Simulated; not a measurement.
# K2Au2S2, PBE: a self-consistent calculation at fixed positions

Program: an electronic-structure code (development build), plane waves with its own PAW datasets. The cell is strained, with displaced atoms. It was generated, and needn't be a real material.

## Input

Lengths are in Å, energies in eV and positions fractional. Keys for the starting density, mixing and convergence are left out.

```yaml
crystal:
  lattice:
    - [3.110578, 3.911286, 0.062177]
    - [3.004163, -3.825829, 0.038291]
    - [-0.10391, -0.019839, -6.284236]
  atoms:
    - { symbol: K, position: [0.371843, 0.610337, 0.759031] }
    - { symbol: K, position: [0.639532, 0.358193, 0.25181] }
    - { symbol: Au, position: [0.025591, 0.988384, 0.010886] }
    - { symbol: Au, position: [0.967695, 0.014098, 0.480903] }
    - { symbol: S, position: [0.79862, 0.196097, 0.733642] }
    - { symbol: S, position: [0.202559, 0.819448, 0.258368] }
kpoints:
  mp_grid: { grid: [4, 4, 3], shift: [0.5, 0.5, 0.5] }
magnetization:
  spin_polarized: false
scf:
  occupations: { method: fermi_dirac }
  lower_state_search: "off"
hamiltonian:
  pseudopotentials: { kind: paw }
  xc: pbe
basis:
  ecutwfc: 420
```

## Result

- Free energy: -31181.3364 eV per cell, -5196.8894 eV per atom (its zero depends on the PAW datasets)
- Energy extrapolated to zero smearing: -31181.3364 eV per cell
- Valence electrons: 68
- k-points at the start of the run: 24
- Spin: not polarised

Electrons near each atom are the smooth valence density's integral over a sphere (radii in Å: K 1.40, Au 1.40, S 1.32). The spheres may overlap, only waves up to 11 Å⁻¹ are summed, and the values aren't ionic charges.

| Atom | Electrons |
|---|---|
| K 1 | 7.86 |
| K 2 | 7.89 |
| Au 3 | 18.21 |
| Au 4 | 18.31 |
| S 5 | 5.72 |
| S 6 | 5.99 |

Long-wave Fourier components of the smooth valence density, as the integral over the cell of the density times exp(-iG·r), in electrons:

| h k l | d, Å | Re | Im |
|---|---|---|---|
| 0 0 1 | 6.282 | -0.36 | -3.18 |
| 1 0 0 | 4.860 | 24.2 | 0.98 |
| 0 1 0 | 4.732 | 24.6 | -1.37 |
| 1 0 -1 | 3.900 | -2.35 | -2.68 |
| 1 -1 0 | 3.867 | 20.4 | 0.62 |
| 0 1 -1 | 3.820 | 1.55 | 6.50 |
| 1 0 1 | 3.790 | 2.04 | -8.36 |
| 0 1 1 | 3.740 | -2.27 | -1.08 |
| 1 -1 -1 | 3.301 | 15.0 | -5.28 |
| 1 -1 1 | 3.285 | -13.7 | -7.25 |
| 0 0 2 | 3.141 | 7.59 | 1.68 |
| 1 1 0 | 3.055 | 38.9 | 0.68 |
| 1 1 -1 | 2.784 | 0.71 | -0.06 |
| 1 1 1 | 2.713 | -0.75 | -4.10 |

This state isn't known to be the ground state.
